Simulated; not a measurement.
# Pb3C6Se6, r2SCAN: a self-consistent calculation at fixed positions

Program: an electronic-structure code (development build), plane waves with its own PAW datasets. The cell is a known structure type with other elements put in, at an estimated volume, with no exact symmetry. It was generated, and needn't be a real material.

## Input

Lengths are in Å, energies in eV and positions fractional. Keys for the starting density, mixing and convergence are left out.

```yaml
crystal:
  lattice:
    - [9.18666901, 0.04277149, 0.05510581]
    - [-4.55628794, 8.22996171, -0.09316266]
    - [0.02432794, -0.03344621, 4.14092127]
  atoms:
    - { symbol: Pb, position: [0.499528, 0.500021, 0.500166] }
    - { symbol: Pb, position: [0.999169, 0.499506, 0.504212] }
    - { symbol: Pb, position: [0.497093, 0.99837, 0.5078] }
    - { symbol: C, position: [0.910566, 0.822827, 0.000112] }
    - { symbol: C, position: [0.084812, 0.910295, 0.003164] }
    - { symbol: C, position: [0.174346, 0.088815, 0.000211] }
    - { symbol: C, position: [0.087258, 0.176934, 0.995804] }
    - { symbol: C, position: [0.912018, 0.090973, 0.995618] }
    - { symbol: C, position: [0.824933, 0.916743, 0.005027] }
    - { symbol: Se, position: [0.795769, 0.595025, 0.99537] }
    - { symbol: Se, position: [0.206856, 0.795756, 0.003504] }
    - { symbol: Se, position: [0.407756, 0.203129, 0.992144] }
    - { symbol: Se, position: [0.206374, 0.412989, 0.009754] }
    - { symbol: Se, position: [0.797631, 0.205429, 0.998339] }
    - { symbol: Se, position: [0.592483, 0.793981, 0.999174] }
kpoints:
  mp_grid: { grid: [3, 2, 4], shift: [0.0, 0.0, 0.5] }
magnetization:
  spin_polarized: false
scf:
  occupations: { method: gaussian, width: 0.0176 }
  lower_state_search: "off"
hamiltonian:
  pseudopotentials: { kind: paw }
  xc: r2scan
basis:
  ecutwfc: 500
```

## Result

- Free energy: -70140.2525 eV per cell, -4676.0168 eV per atom (its zero depends on the PAW datasets)
- Energy extrapolated to zero smearing: -70140.2525 eV per cell
- Valence electrons: 162
- k-points at the start of the run: 12
- Spin: not polarised

Electrons near each atom are the smooth valence density's integral over a sphere (radii in Å: Pb 1.40, C 1.06, Se 1.40). The spheres may overlap, only waves up to 11 Å⁻¹ are summed, and the values aren't ionic charges.

| Atom | Electrons |
|---|---|
| Pb 1 | 11.83 |
| Pb 2 | 11.82 |
| Pb 3 | 11.84 |
| C 4 | 4.51 |
| C 5 | 4.43 |
| C 6 | 4.45 |
| C 7 | 4.49 |
| C 8 | 4.54 |
| C 9 | 4.45 |
| Se 10 | 15.26 |
| Se 11 | 15.24 |
| Se 12 | 15.25 |
| Se 13 | 15.17 |
| Se 14 | 15.33 |
| Se 15 | 15.27 |

Long-wave Fourier components of the smooth valence density, as its integral over the cell times exp(-iG·r), in electrons:

| h k l | d, Å | Re | Im |
|---|---|---|---|
| 0 1 0 | 8.250 | -5.12 | 0.65 |
| 1 0 0 | 8.058 | -4.96 | -0.24 |
| 1 -1 0 | 7.995 | -4.73 | 0.46 |
| 1 1 0 | 4.738 | -19.1 | -0.32 |
| 1 -2 0 | 4.700 | -19.3 | -1.06 |
| 2 -1 0 | 4.593 | -19.1 | 1.21 |
| 0 0 1 | 4.140 | 65.8 | 0.88 |
| 0 2 0 | 4.125 | -1.89 | -0.64 |
| 2 0 0 | 4.029 | -2.18 | 1.45 |
| 2 -2 0 | 3.997 | -1.40 | -0.31 |
| 0 1 -1 | 3.725 | 13.4 | -0.25 |
| 1 -1 1 | 3.704 | 15.3 | 0.04 |
| 1 0 1 | 3.687 | 12.7 | -0.73 |
| 1 0 -1 | 3.679 | 14.9 | 1.00 |

This state isn't known to be the ground state.
